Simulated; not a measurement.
# Ta2B2, r2SCAN: a self-consistent calculation at fixed positions

Program: an electronic-structure code (development build), plane waves with its own PAW datasets. The cell is a known structure type with other elements put in, at an estimated volume. It was generated, and needn't be a real material.

## Input

Lengths are in Å, energies in eV and positions fractional. Keys for the starting density, mixing and convergence are left out.

```yaml
crystal:
  lattice:
    - [0.0, 2.912658, 0.0]
    - [2.912658, 0.0, 0.0]
    - [1.456329, 1.456329, -4.981258]
  atoms:
    - { symbol: Ta, position: [0.0, 0.0, 0.0] }
    - { symbol: Ta, position: [0.75, 0.25, 0.5] }
    - { symbol: B, position: [0.5, 0.5, 0.0] }
    - { symbol: B, position: [0.25, 0.75, 0.5] }
kpoints:
  mp_grid: { grid: [6, 6, 4], shift: [0.0, 0.0, 0.0] }
magnetization:
  spin_polarized: false
scf:
  occupations: { method: methfessel_paxton, width: 0.0229 }
  lower_state_search: "off"
hamiltonian:
  pseudopotentials: { kind: paw }
  xc: r2scan
basis:
  ecutwfc: 500
```

## Result

- Free energy: -20197.8320 eV per cell, -5049.4580 eV per atom (its zero depends on the PAW datasets)
- Energy extrapolated to zero smearing: -20197.8318 eV per cell
- Valence electrons: 32
- k-points at the start of the run: 47
- Spin: not polarised

Electrons near each atom are the smooth valence density's integral over a sphere (radii in Å: Ta 1.40, B 1.15). The spheres may overlap, only waves up to 11 Å⁻¹ are summed, and the values aren't ionic charges.

| Atom | Electrons |
|---|---|
| Ta 1 | 12.19 |
| Ta 2 | 12.19 |
| B 3 | 3.60 |
| B 4 | 3.60 |

Long-wave Fourier components of the smooth valence density, as the integral over the cell of the density times exp(-iG·r), in electrons:

| h k l | d, Å | Re | Im |
|---|---|---|---|
| 0 1 0 | 2.796 | 4.77 | -4.77 |
| 0 1 1 | 2.796 | 4.76 | 4.76 |
| 1 0 0 | 2.796 | 4.77 | 4.77 |
| 1 0 1 | 2.796 | 4.76 | -4.76 |
| 0 0 2 | 2.491 | 12.9 | 0.00 |
| 0 1 2 | 2.190 | 3.35 | -3.35 |
| 0 1 -1 | 2.190 | 3.35 | 3.35 |
| 1 0 2 | 2.190 | 3.35 | 3.35 |
| 1 0 -1 | 2.190 | 3.35 | -3.35 |
| 1 1 0 | 1.903 | 6.93 | 0.00 |
| 1 1 2 | 1.903 | 6.93 | 0.00 |
| 1 -1 1 | 1.903 | 6.93 | 0.00 |
| 1 -1 -1 | 1.903 | 6.93 | 0.00 |
| 0 1 3 | 1.645 | 2.02 | 2.02 |

This state isn't known to be the ground state.
